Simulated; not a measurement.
# CrS2Sc, a composed functional: a self-consistent calculation at fixed positions

Program: an electronic-structure code (development build), plane waves with its own PAW datasets. The cell is a known structure type with other elements put in, at an estimated volume. It was generated, and needn't be a real material.

## Input

Lengths are in Å, energies in eV and positions fractional. Keys for the starting density, mixing and convergence are left out.

```yaml
crystal:
  lattice:
    - [1.80592728, 3.12795354, 0.0]
    - [-1.80592728, 3.12795354, 0.0]
    - [0.0, 0.0, 6.29148156]
  atoms:
    - { symbol: Cr, position: [0.0, 0.0, 0.0], spin: 3.0 }
    - { symbol: S, position: [0.3333, 0.3334, 0.2247] }
    - { symbol: S, position: [0.6667, 0.6666, 0.7753] }
    - { symbol: Sc, position: [0.0, 0.0, 0.5] }
kpoints:
  mp_grid: { grid: [6, 6, 3], shift: [0, 0, 0] }
magnetization:
  spin_polarized: true
scf:
  occupations: { method: fermi_dirac, width: 0.0102 }
hamiltonian:
  pseudopotentials: { kind: paw }
  xc:
    exchange: pbe
    correlation: pbe
    exx: { coeff: 0.48, omega: 0.122 }
basis:
  ecutwfc: 420
```

## Result

- Free energy: -7324.9082 eV per cell, -1831.2270 eV per atom (its zero depends on the PAW datasets)
- Energy extrapolated to zero smearing: -7324.9082 eV per cell
- Valence electrons: 37
- k-points at the start of the run: 34
- Spin: collinear
- Total spin moment of the cell: about 5.0 μB

Electrons near each atom are the smooth valence density's integral over a sphere (radii in Å: Cr 1.40, S 1.32, Sc 1.40). The spheres may overlap, only waves up to 11 Å⁻¹ are summed, and the values aren't ionic charges. The spin moments are the program's own, from other spheres that don't overlap.

| Atom | Electrons | Spin moment, μB |
|---|---|---|
| Cr 1 | 13.32 | 3.92 |
| S 2 | 5.51 | -0.03 |
| S 3 | 5.51 | -0.03 |
| Sc 4 | 9.32 | 0.28 |

Long-wave Fourier components of the smooth valence density, as its integral over the cell times exp(-iG·r), in electrons:

| h k l | d, Å | Re | Im |
|---|---|---|---|
| 0 0 1 | 6.292 | 4.91 | 0.00 |
| 0 0 2 | 3.146 | 10.6 | 0.00 |
| 0 1 0 | 3.128 | 13.3 | 0.00 |
| 1 0 0 | 3.128 | 13.3 | 0.00 |
| 1 1 0 | 3.128 | 13.3 | 0.00 |
| 0 1 1 | 2.801 | -1.06 | 0.00 |
| 0 1 -1 | 2.801 | 6.93 | 0.00 |
| 1 0 1 | 2.801 | -1.06 | 0.00 |
| 1 0 -1 | 2.801 | 6.93 | 0.00 |
| 1 1 1 | 2.801 | 6.93 | 0.00 |
| 1 1 -1 | 2.801 | -1.06 | 0.00 |
| 0 1 2 | 2.218 | 12.7 | 0.00 |
| 0 1 -2 | 2.218 | 13.9 | 0.00 |
| 1 0 2 | 2.218 | 12.7 | 0.00 |

A later search on this cell and these settings reached a state 71 meV per atom lower, so the state above isn't the ground state.
